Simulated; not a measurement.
# Ge2Li2Al2, LDA: a self-consistent calculation at fixed positions

Program: an electronic-structure code (development build), plane waves with its own PAW datasets. The cell is disordered. It was generated, and needn't be a real material.

## Input

Lengths are in Å, energies in eV and positions fractional. Keys for the starting density, mixing and convergence are left out.

```yaml
crystal:
  lattice:
    - [4.462891, 0.29222, -0.531876]
    - [0.221105, 5.25941, -0.815826]
    - [0.370604, -0.116739, 4.785009]
  atoms:
    - { symbol: Ge, position: [0.309118, 0.715865, 0.377647] }
    - { symbol: Ge, position: [0.814394, 0.687822, 0.055294] }
    - { symbol: Li, position: [0.296942, 0.974305, 0.937469] }
    - { symbol: Li, position: [0.784267, 0.955936, 0.599775] }
    - { symbol: Al, position: [0.425459, 0.403698, 0.756174] }
    - { symbol: Al, position: [0.999984, 0.316297, 0.351829] }
kpoints:
  mp_grid: { grid: [4, 4, 4], shift: [0.5, 0.0, 0.5] }
magnetization:
  spin_polarized: false
scf:
  occupations: { method: fermi_dirac, width: 0.1011 }
  lower_state_search: "off"
hamiltonian:
  pseudopotentials: { kind: paw }
  xc: lda
basis:
  ecutwfc: 420
```

## Result

- Free energy: -9859.9539 eV per cell, -1643.3257 eV per atom (its zero depends on the PAW datasets)
- Energy extrapolated to zero smearing: -9859.9122 eV per cell
- Valence electrons: 40
- k-points at the start of the run: 32
- Spin: not polarised

Electrons near each atom are the smooth valence density's integral over a sphere (radii in Å: Ge 1.40, Li 1.40, Al 1.40). The spheres may overlap, only waves up to 11 Å⁻¹ are summed, and the values aren't ionic charges.

| Atom | Electrons |
|---|---|
| Ge 1 | 12.91 |
| Ge 2 | 12.88 |
| Li 3 | 2.76 |
| Li 4 | 2.76 |
| Al 5 | 1.96 |
| Al 6 | 1.91 |

Long-wave Fourier components of the smooth valence density, as the integral over the cell of the density times exp(-iG·r), in electrons:

| h k l | d, Å | Re | Im |
|---|---|---|---|
| 0 1 0 | 5.210 | -4.62 | 21.5 |
| 0 0 1 | 4.727 | 2.00 | -9.65 |
| 1 0 0 | 4.468 | 0.29 | -0.73 |
| 0 1 -1 | 3.840 | -12.0 | -2.26 |
| 1 1 0 | 3.608 | -0.49 | -1.51 |
| 1 0 -1 | 3.283 | 8.60 | 12.3 |
| 0 1 1 | 3.238 | 7.83 | 6.21 |
| 1 0 1 | 3.212 | 1.64 | 12.4 |
| 1 -1 0 | 3.210 | -0.95 | -1.16 |
| 1 1 -1 | 3.076 | -14.0 | 1.48 |
| 1 -1 1 | 2.772 | 11.5 | -9.02 |
| 1 1 1 | 2.698 | -16.7 | -4.84 |
| 0 2 0 | 2.605 | -11.3 | -8.11 |
| 1 -1 -1 | 2.552 | 8.59 | -15.4 |

This state isn't known to be the ground state.
